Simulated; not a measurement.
# Nb6Pt2, r2SCANh: a self-consistent calculation at fixed positions

Program: an electronic-structure code (development build), plane waves with its own PAW datasets. The cell is a crystal's, with a point defect. It was generated, and needn't be a real material.

## Input

Lengths are in Å, energies in eV and positions fractional. Keys for the starting density, mixing and convergence are left out.

```yaml
crystal:
  lattice:
    - [5.248652, 0.002686, -0.003072]
    - [0.002686, 5.257556, -0.002598]
    - [-0.003072, -0.002598, 5.240604]
  atoms:
    - { symbol: Nb, position: [0.266889, 0.98559, 0.495793] }
    - { symbol: Nb, position: [0.460932, 0.742389, 0.989364] }
    - { symbol: Nb, position: [0.764582, 0.020189, 0.520356] }
    - { symbol: Pt, position: [0.502634, 0.262995, 0.997544] }
    - { symbol: Nb, position: [0.984651, 0.504495, 0.750634] }
    - { symbol: Nb, position: [0.9832, 0.497148, 0.255114] }
    - { symbol: Pt, position: [0.989563, 0.99424, 0.010897] }
    - { symbol: Nb, position: [0.504144, 0.483834, 0.517561] }
kpoints:
  mp_grid: { grid: [2, 2, 2], shift: [0, 0, 0] }
magnetization:
  spin_polarized: false
scf:
  occupations: { method: fermi_dirac }
hamiltonian:
  pseudopotentials: { kind: paw }
  xc: r2scanh
basis:
  ecutwfc: 500
```

## Result

The hybrid ran on the mesh above. Its free energy and density were then corrected to a 4×4×4 mesh, by adding the change that an r2SCAN run showed between the two meshes.

- Free energy: -52451.9120 eV per cell, -6556.4890 eV per atom (its zero depends on the PAW datasets)
- Valence electrons: 114
- k-points at the start of the run: 8
- Spin: not polarised

Electrons near each atom are the smooth valence density's integral over a sphere (radii in Å: Nb 1.40, Pt 1.40). The spheres may overlap, only waves up to 11 Å⁻¹ are summed, and the values aren't ionic charges.

| Atom | Electrons |
|---|---|
| Nb 1 | 11.37 |
| Nb 2 | 11.28 |
| Nb 3 | 11.39 |
| Pt 4 | 17.08 |
| Nb 5 | 11.43 |
| Nb 6 | 11.38 |
| Pt 7 | 17.07 |
| Nb 8 | 11.47 |

Long-wave Fourier components of the smooth valence density, as the integral over the cell of the density times exp(-iG·r), in electrons:

| h k l | d, Å | Re | Im |
|---|---|---|---|
| 0 1 0 | 5.258 | 3.00 | -5.54 |
| 1 0 0 | 5.249 | 0.07 | 1.11 |
| 0 0 1 | 5.241 | 9.35 | 2.08 |
| 1 1 0 | 3.716 | 9.89 | 4.97 |
| 0 1 -1 | 3.713 | 3.87 | -1.96 |
| 1 -1 0 | 3.713 | 1.83 | -7.01 |
| 1 0 -1 | 3.711 | 1.14 | 1.24 |
| 0 1 1 | 3.710 | 2.93 | -4.01 |
| 1 0 1 | 3.706 | -0.93 | -3.57 |
| 1 1 -1 | 3.034 | 7.15 | 5.01 |
| 1 -1 -1 | 3.030 | 6.41 | -3.14 |
| 1 1 1 | 3.029 | 4.93 | 5.63 |
| 1 -1 1 | 3.029 | 4.50 | -3.25 |
| 0 2 0 | 2.629 | 22.6 | 2.32 |

This state isn't known to be the ground state.
